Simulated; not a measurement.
# K4O6Pb4, PBE: a self-consistent calculation at fixed positions

Program: an electronic-structure code (development build), plane waves with its own PAW datasets. The cell is strained, with displaced atoms. It was generated, and needn't be a real material.

## Input

Lengths are in Å, energies in eV and positions fractional. Keys for the starting density, mixing and convergence are left out.

```yaml
crystal:
  lattice:
    - [-4.164858, 4.148237, 4.196206]
    - [4.149811, -4.091855, 4.124778]
    - [4.248867, 4.175865, -4.139825]
  atoms:
    - { symbol: K, position: [0.048065, 0.050978, 0.052315] }
    - { symbol: K, position: [0.491209, 0.002851, 0.453603] }
    - { symbol: K, position: [0.465831, 0.505144, 0.997602] }
    - { symbol: K, position: [0.008789, 0.457211, 0.492159] }
    - { symbol: O, position: [0.25121, 0.544329, 0.300567] }
    - { symbol: O, position: [0.748468, 0.968416, 0.21308] }
    - { symbol: O, position: [0.284881, 0.246235, 0.536831] }
    - { symbol: O, position: [0.219308, 0.755533, 0.967943] }
    - { symbol: O, position: [0.54398, 0.289433, 0.250378] }
    - { symbol: O, position: [0.971304, 0.210416, 0.755774] }
    - { symbol: Pb, position: [0.516905, 0.52174, 0.51882] }
    - { symbol: Pb, position: [0.493927, 0.984149, 0.977567] }
    - { symbol: Pb, position: [0.985926, 0.496672, 0.993012] }
    - { symbol: Pb, position: [0.984577, 0.988043, 0.507667] }
kpoints:
  mp_grid: { grid: [3, 3, 3], shift: [0.5, 0.5, 0.5] }
magnetization:
  spin_polarized: false
scf:
  occupations: { method: fermi_dirac }
  lower_state_search: "off"
hamiltonian:
  pseudopotentials: { kind: paw }
  xc: pbe
basis:
  ecutwfc: 420
```

## Result

- Free energy: -57183.4462 eV per cell, -4084.5319 eV per atom (its zero depends on the PAW datasets)
- Energy extrapolated to zero smearing: -57183.4462 eV per cell
- Valence electrons: 128
- k-points at the start of the run: 14
- Spin: not polarised

Electrons near each atom are the smooth valence density's integral over a sphere (radii in Å: K 1.40, O 0.95, Pb 1.40). The spheres may overlap, only waves up to 11 Å⁻¹ are summed, and the values aren't ionic charges.

| Atom | Electrons |
|---|---|
| K 1 | 7.88 |
| K 2 | 7.88 |
| K 3 | 7.88 |
| K 4 | 7.89 |
| O 5 | 5.63 |
| O 6 | 5.66 |
| O 7 | 5.61 |
| O 8 | 5.67 |
| O 9 | 5.59 |
| O 10 | 5.68 |
| Pb 11 | 12.12 |
| Pb 12 | 12.20 |
| Pb 13 | 12.11 |
| Pb 14 | 12.20 |

Long-wave Fourier components of the smooth valence density, as the integral over the cell of the density times exp(-iG·r), in electrons:

| h k l | d, Å | Re | Im |
|---|---|---|---|
| 0 0 1 | 5.971 | -0.40 | -9.34 |
| 1 0 0 | 5.925 | -0.36 | -10.3 |
| 1 0 -1 | 5.922 | -0.45 | -10.1 |
| 0 1 0 | 5.899 | 0.37 | -9.27 |
| 1 -1 0 | 5.853 | -0.01 | 12.6 |
| 0 1 -1 | 5.844 | 0.69 | 10.5 |
| 1 -1 -1 | 4.199 | -23.4 | -1.61 |
| 1 -1 1 | 4.161 | -23.8 | 0.44 |
| 1 1 -1 | 4.160 | -22.9 | -2.65 |
| 0 1 1 | 3.445 | 3.24 | 7.47 |
| 1 0 1 | 3.439 | 3.30 | 6.81 |
| 1 0 -2 | 3.437 | -4.16 | -7.05 |
| 1 1 0 | 3.425 | 3.53 | 4.66 |
| 0 1 -2 | 3.412 | 2.35 | 10.1 |

This state isn't known to be the ground state.
